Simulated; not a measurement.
# In2F6, a composed functional: a self-consistent calculation at fixed positions

Program: an electronic-structure code (development build), plane waves with its own PAW datasets. The cell matches entry 1535574 of the Crystallography Open Database, at 1.029 times its volume per atom.

## Input

Lengths are in Å, energies in eV and positions fractional. Keys for the starting density, mixing and convergence are left out.

```yaml
crystal:
  lattice:
    - [2.73107211, 1.57678615, 4.83842415]
    - [-2.73107211, 1.57678615, 4.83842415]
    - [0.0, -3.15357229, 4.83842415]
  atoms:
    - { symbol: In, position: [0.0, 0.0, 0.0] }
    - { symbol: In, position: [0.5, 0.5, 0.5] }
    - { symbol: F, position: [0.8584, 0.6416, 0.25] }
    - { symbol: F, position: [0.25, 0.8584, 0.6416] }
    - { symbol: F, position: [0.6416, 0.25, 0.8584] }
    - { symbol: F, position: [0.1416, 0.3584, 0.75] }
    - { symbol: F, position: [0.75, 0.1416, 0.3584] }
    - { symbol: F, position: [0.3584, 0.75, 0.1416] }
kpoints:
  mp_grid: { grid: [4, 4, 4], shift: [0.0, 0.0, 0.0] }
magnetization:
  spin_polarized: false
scf:
  occupations: { method: fermi_dirac }
  lower_state_search: "off"
hamiltonian:
  pseudopotentials: { kind: paw }
  xc:
    exchange: { pbe: { weight: 1.0, kappa: 1.22, mu: 0.2174 } }
    correlation: pbe
basis:
  ecutwfc: 420
```

## Result

- Free energy: -16064.3466 eV per cell, -2008.0433 eV per atom (its zero depends on the PAW datasets)
- Energy extrapolated to zero smearing: -16064.3466 eV per cell
- Valence electrons: 68
- k-points at the start of the run: 13
- Spin: not polarised

Electrons near each atom are the smooth valence density's integral over a sphere (radii in Å: In 1.40, F 0.96). The spheres may overlap, only waves up to 11 Å⁻¹ are summed, and the values aren't ionic charges.

| Atom | Electrons |
|---|---|
| In 1 | 11.65 |
| In 2 | 11.65 |
| F 3 | 6.75 |
| F 4 | 6.75 |
| F 5 | 6.75 |
| F 6 | 6.75 |
| F 7 | 6.75 |
| F 8 | 6.75 |

Long-wave Fourier components of the smooth valence density, as its integral over the cell times exp(-iG·r), in electrons:

| h k l | d, Å | Re | Im |
|---|---|---|---|
| 0 1 1 | 3.963 | 24.7 | 0.00 |
| 1 0 1 | 3.963 | 24.7 | 0.00 |
| 1 1 0 | 3.963 | 24.7 | 0.00 |
| 1 2 1 | 2.879 | 8.47 | 0.00 |
| 2 1 1 | 2.879 | 8.47 | 0.00 |
| 1 1 2 | 2.879 | 8.47 | 0.00 |
| 0 1 -1 | 2.731 | -0.17 | 0.00 |
| 1 0 -1 | 2.731 | -0.17 | 0.00 |
| 1 -1 0 | 2.731 | -0.17 | 0.00 |
| 2 2 2 | 2.419 | -16.4 | 0.00 |
| 1 2 0 | 2.378 | 21.1 | 0.00 |
| 2 0 1 | 2.378 | 21.1 | 0.00 |
| 2 1 0 | 2.378 | -21.1 | 0.00 |
| 0 1 2 | 2.378 | 21.1 | 0.00 |

This state isn't known to be the ground state.
